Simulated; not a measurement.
# B4Pd4Ir4, PBE: a self-consistent calculation at fixed positions

Program: an electronic-structure code (development build), plane waves with its own PAW datasets. The cell matches entry 1511191 of the Crystallography Open Database, at 1.006 times its volume per atom.

## Input

Lengths are in Å, energies in eV and positions fractional. Keys for the starting density, mixing and convergence are left out.

```yaml
crystal:
  lattice:
    - [0.0, 4.394957, 3.317638]
    - [0.0, -4.394957, 3.317638]
    - [5.076423, 0.0, -3.317638]
  atoms:
    - { symbol: B, position: [0.698, 0.314, 0.966] }
    - { symbol: B, position: [0.348, 0.732, 0.034] }
    - { symbol: B, position: [0.482, 0.598, 0.534] }
    - { symbol: B, position: [0.064, 0.948, 0.466] }
    - { symbol: Pd, position: [0.8667, 0.53984, 0.73014] }
    - { symbol: Pd, position: [0.8097, 0.13656, 0.26986] }
    - { symbol: Pd, position: [0.88656, 0.0597, 0.76986] }
    - { symbol: Pd, position: [0.28984, 0.1167, 0.23014] }
    - { symbol: Ir, position: [0.64864, 0.6168, 0.26544] }
    - { symbol: Ir, position: [0.35136, 0.3832, 0.73456] }
    - { symbol: Ir, position: [0.1332, 0.60136, 0.23456] }
    - { symbol: Ir, position: [0.3668, 0.89864, 0.76544] }
kpoints:
  mp_grid: { grid: [4, 4, 4], shift: [0.0, 0.0, 0.5] }
magnetization:
  spin_polarized: false
scf:
  occupations: { method: fermi_dirac }
  lower_state_search: "off"
hamiltonian:
  pseudopotentials: { kind: paw }
  xc: pbe
basis:
  ecutwfc: 420
```

## Result

- Free energy: -76259.6953 eV per cell, -6354.9746 eV per atom (its zero depends on the PAW datasets)
- Energy extrapolated to zero smearing: -76259.6165 eV per cell
- Valence electrons: 152
- k-points at the start of the run: 15
- Spin: not polarised

Electrons near each atom are the smooth valence density's integral over a sphere (radii in Å: B 1.15, Pd 1.40, Ir 1.40). The spheres may overlap, only waves up to 11 Å⁻¹ are summed, and the values aren't ionic charges.

| Atom | Electrons |
|---|---|
| B 1 | 3.26 |
| B 2 | 3.26 |
| B 3 | 3.26 |
| B 4 | 3.26 |
| Pd 5 | 17.46 |
| Pd 6 | 17.46 |
| Pd 7 | 17.46 |
| Pd 8 | 17.46 |
| Ir 9 | 16.37 |
| Ir 10 | 16.37 |
| Ir 11 | 16.37 |
| Ir 12 | 16.37 |

Long-wave Fourier components of the smooth valence density, as its integral over the cell times exp(-iG·r), in electrons:

| h k l | d, Å | Re | Im |
|---|---|---|---|
| 0 1 0 | 4.695 | -0.53 | -4.89 |
| 0 1 -1 | 4.695 | 4.89 | -0.53 |
| 1 0 0 | 4.695 | 4.89 | -0.53 |
| 1 0 -1 | 4.695 | -0.53 | -4.89 |
| 1 -1 1 | 3.323 | -5.72 | 0.00 |
| 1 -1 -1 | 3.323 | -5.72 | 0.00 |
| 0 1 1 | 2.852 | 1.90 | -1.99 |
| 0 1 -2 | 2.852 | -1.99 | -1.90 |
| 1 0 1 | 2.852 | -1.99 | -1.90 |
| 1 0 -2 | 2.852 | 1.90 | -1.99 |
| 1 1 0 | 2.777 | 3.34 | -6.09 |
| 1 1 -2 | 2.777 | 3.34 | -6.09 |
| 0 2 -1 | 2.648 | 39.5 | -16.4 |
| 2 0 -1 | 2.648 | 39.5 | -16.4 |

This state isn't known to be the ground state.
